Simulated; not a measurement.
# K3Y2S7, a composed functional: a self-consistent calculation at fixed positions

Program: an electronic-structure code (development build), plane waves with its own PAW datasets. The cell is a known structure type with other elements put in, at an estimated volume. It was generated, and needn't be a real material.

## Input

Lengths are in Å, energies in eV and positions fractional. Keys for the starting density, mixing and convergence are left out.

```yaml
crystal:
  lattice:
    - [0.0, 5.056458, 0.0]
    - [5.056458, 0.0, 0.0]
    - [2.528229, 2.528229, -12.899364]
  atoms:
    - { symbol: K, position: [0.0, 0.0, 0.0] }
    - { symbol: K, position: [0.1818, 0.1818, 0.6364] }
    - { symbol: K, position: [0.8182, 0.8182, 0.3636] }
    - { symbol: "Y", position: [0.40042, 0.40042, 0.19916] }
    - { symbol: "Y", position: [0.59958, 0.59958, 0.80084] }
    - { symbol: S, position: [0.9048, 0.4048, 0.1904] }
    - { symbol: S, position: [0.4048, 0.9048, 0.1904] }
    - { symbol: S, position: [0.0952, 0.5952, 0.8096] }
    - { symbol: S, position: [0.5952, 0.0952, 0.8096] }
    - { symbol: S, position: [0.3023, 0.3023, 0.3954] }
    - { symbol: S, position: [0.6977, 0.6977, 0.6046] }
    - { symbol: S, position: [0.5, 0.5, 0.0] }
kpoints:
  mp_grid: { grid: [4, 4, 2], shift: [0.0, 0.0, 0.0] }
magnetization:
  spin_polarized: false
scf:
  occupations: { method: fermi_dirac }
  lower_state_search: "off"
hamiltonian:
  pseudopotentials: { kind: paw }
  xc:
    exchange: { pbe: { weight: 1.0, kappa: 1.044, mu: 0.1322 } }
    correlation: pbe
basis:
  ecutwfc: 420
```

## Result

- Free energy: -18341.2873 eV per cell, -1528.4406 eV per atom (its zero depends on the PAW datasets)
- Energy extrapolated to zero smearing: -18341.0247 eV per cell
- Valence electrons: 91
- k-points at the start of the run: 14
- Spin: not polarised

Electrons near each atom are the smooth valence density's integral over a sphere (radii in Å: K 1.40, Y 1.40, S 1.32). The spheres may overlap, only waves up to 11 Å⁻¹ are summed, and the values aren't ionic charges.

| Atom | Electrons |
|---|---|
| K 1 | 7.80 |
| K 2 | 7.82 |
| K 3 | 7.82 |
| Y 4 | 9.24 |
| Y 5 | 9.24 |
| S 6 | 5.25 |
| S 7 | 5.25 |
| S 8 | 5.25 |
| S 9 | 5.25 |
| S 10 | 5.12 |
| S 11 | 5.12 |
| S 12 | 5.18 |

Long-wave Fourier components of the smooth valence density, as its integral over the cell times exp(-iG·r), in electrons:

| h k l | d, Å | Re | Im |
|---|---|---|---|
| 0 0 1 | 12.899 | 8.93 | 0.00 |
| 0 0 2 | 6.450 | -16.3 | 0.00 |
| 0 1 0 | 4.962 | -7.66 | 0.00 |
| 0 1 1 | 4.962 | -7.66 | 0.00 |
| 1 0 0 | 4.962 | -7.66 | 0.00 |
| 1 0 1 | 4.962 | -7.66 | 0.00 |
| 0 1 2 | 4.359 | 1.25 | 0.00 |
| 0 1 -1 | 4.359 | 1.25 | 0.00 |
| 1 0 2 | 4.359 | 1.25 | 0.00 |
| 1 0 -1 | 4.359 | 1.25 | 0.00 |
| 0 0 3 | 4.300 | -2.00 | 0.00 |
| 0 1 3 | 3.611 | 18.1 | 0.00 |
| 0 1 -2 | 3.611 | 18.1 | 0.00 |
| 1 0 3 | 3.611 | 18.1 | 0.00 |

This state isn't known to be the ground state.
